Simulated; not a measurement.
# NbBr, LDA with spin-orbit coupling: a self-consistent calculation at fixed positions

Program: an electronic-structure code (development build), plane waves with its own PAW datasets. The cell is a known structure type with other elements put in, then strained and with its atoms displaced. It was generated, and needn't be a real material.

## Input

Lengths are in Å, energies in eV and positions fractional. Keys for the starting density, mixing and convergence are left out.

```yaml
crystal:
  lattice:
    - [0.040614, 2.782837, 2.768977]
    - [2.755867, 0.041507, 2.768085]
    - [2.773951, 2.800029, 0.023423]
  atoms:
    - { symbol: Nb, position: [0.43902, 0.480454, 0.512095], spin: 1, spin_axis: [0.70378, 0.71039, 0.00594] }
    - { symbol: Br, position: [0.993039, 0.948709, 0.043572] }
kpoints:
  mp_grid: { grid: [6, 6, 6], shift: [0.0, 0.0, 0.0] }
magnetization:
  noncollinear: true
  spin_orbit: true
scf:
  occupations: { method: fermi_dirac }
hamiltonian:
  pseudopotentials: { kind: paw_fr }
  xc: lda
basis:
  ecutwfc: 420
```

## Result

- Free energy: -7135.9508 eV per cell, -3567.9754 eV per atom (its zero depends on the PAW datasets)
- Energy extrapolated to zero smearing: -7135.9037 eV per cell
- Valence electrons: 20
- k-points at the start of the run: 216
- Spin: spinor wavefunctions, with every site's spin moment under 0.01 μB

Electrons near each atom are the smooth valence density's integral over a sphere (radii in Å: Nb 1.40, Br 1.40). The spheres may overlap, only waves up to 11 Å⁻¹ are summed, and the values aren't ionic charges.

| Atom | Electrons |
|---|---|
| Nb 1 | 11.30 |
| Br 2 | 6.33 |

Long-wave Fourier components of the smooth valence density, as its integral over the cell times exp(-iG·r), in electrons:

| h k l | d, Å | Re | Im |
|---|---|---|---|
| 1 1 1 | 3.224 | -3.52 | -2.82 |
| 0 0 1 | 3.188 | -4.27 | -0.32 |
| 1 0 0 | 3.162 | -3.60 | -2.61 |
| 0 1 0 | 3.160 | -4.25 | 0.12 |
| 1 0 1 | 2.770 | 8.16 | 1.36 |
| 1 1 0 | 2.757 | 7.53 | 3.82 |
| 0 1 1 | 2.744 | 8.39 | 0.40 |
| 1 1 2 | 1.970 | 4.14 | 1.14 |
| 2 1 1 | 1.962 | 3.18 | 2.73 |
| 1 2 1 | 1.953 | 3.68 | 2.16 |
| 0 1 -1 | 1.946 | 4.04 | 1.08 |
| 1 0 -1 | 1.937 | 3.79 | 1.77 |
| 1 -1 0 | 1.929 | 3.99 | 0.73 |
| 2 1 2 | 1.683 | -1.76 | -1.68 |

This state isn't known to be the ground state.
